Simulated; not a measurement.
# O6Sr2Mn2, LDA with on-site exact exchange: a self-consistent calculation at fixed positions

Program: an electronic-structure code (development build), plane waves with its own PAW datasets. The cell is a known structure type with other elements put in, at an estimated volume. It was generated, and needn't be a real material.

## Input

Lengths are in Å, energies in eV and positions fractional. Keys for the starting density, mixing and convergence are left out.

```yaml
crystal:
  lattice:
    - [5.64178139, 0.0, 0.0]
    - [-2.8208907, 4.88593077, 0.0]
    - [0.0, 0.0, 4.76637591]
  atoms:
    - { symbol: O, position: [0.1495, 0.299, 0.25] }
    - { symbol: O, position: [0.8505, 0.1495, 0.75] }
    - { symbol: O, position: [0.701, 0.8505, 0.25] }
    - { symbol: O, position: [0.8505, 0.701, 0.75] }
    - { symbol: O, position: [0.1495, 0.8505, 0.25] }
    - { symbol: O, position: [0.299, 0.1495, 0.75] }
    - { symbol: Sr, position: [0.3333, 0.6667, 0.75] }
    - { symbol: Sr, position: [0.6666, 0.3333, 0.25] }
    - { symbol: Mn, position: [0.0, 0.0, 0.0], spin: 4.5 }
    - { symbol: Mn, position: [0.0, 0.0, 0.5], spin: -4.5 }
kpoints:
  mp_grid: { grid: [4, 4, 4], shift: [0.0, 0.0, 0.0] }
magnetization:
  spin_polarized: true
scf:
  occupations: { method: fermi_dirac, width: 0.104 }
hamiltonian:
  pseudopotentials: { kind: paw }
  xc: lda
  hubbard:
    projectors: all-electron-ortho-atomic
    sites: [{ species: Mn, l: d, exx: { coeff: 0.27 } }]
basis:
  ecutwfc: 420
```

## Result

- Free energy: -17898.6830 eV per cell, -1789.8683 eV per atom (its zero depends on the PAW datasets)
- Energy extrapolated to zero smearing: -17898.6830 eV per cell
- Valence electrons: 86
- k-points at the start of the run: 24
- Spin: collinear
- Total spin moment of the cell: about 0.0 μB

Electrons near each atom are the smooth valence density's integral over a sphere (radii in Å: O 0.95, Sr 1.40, Mn 1.40). The spheres may overlap, only waves up to 11 Å⁻¹ are summed, and the values aren't ionic charges. The spin moments are the program's own, from other spheres that don't overlap.

| Atom | Electrons | Spin moment, μB |
|---|---|---|
| O 1 | 5.69 | 0.00 |
| O 2 | 5.69 | 0.00 |
| O 3 | 5.69 | 0.00 |
| O 4 | 5.69 | 0.00 |
| O 5 | 5.69 | 0.00 |
| O 6 | 5.69 | 0.00 |
| Sr 7 | 7.93 | 0.00 |
| Sr 8 | 7.93 | 0.00 |
| Mn 9 | 16.28 | 2.44 |
| Mn 10 | 16.28 | -2.44 |

Long-wave Fourier components of the smooth valence density, as its integral over the cell times exp(-iG·r), in electrons:

| h k l | d, Å | Re | Im |
|---|---|---|---|
| 0 1 0 | 4.886 | 27.7 | 0.00 |
| 1 0 0 | 4.886 | 27.7 | 0.00 |
| 1 -1 0 | 4.886 | 27.7 | 0.00 |
| 0 1 1 | 3.412 | -2.75 | 0.00 |
| 0 1 -1 | 3.412 | 2.75 | 0.00 |
| 1 0 1 | 3.412 | 2.75 | 0.00 |
| 1 0 -1 | 3.412 | -2.75 | 0.00 |
| 1 -1 1 | 3.412 | -2.75 | 0.00 |
| 1 -1 -1 | 3.412 | 2.75 | 0.00 |
| 1 1 0 | 2.821 | 20.3 | 0.00 |
| 1 -2 0 | 2.821 | 20.3 | 0.00 |
| 2 -1 0 | 2.821 | 20.3 | 0.01 |
| 0 2 0 | 2.443 | 3.37 | 0.00 |
| 2 0 0 | 2.443 | 3.38 | 0.00 |

This state isn't known to be the ground state.
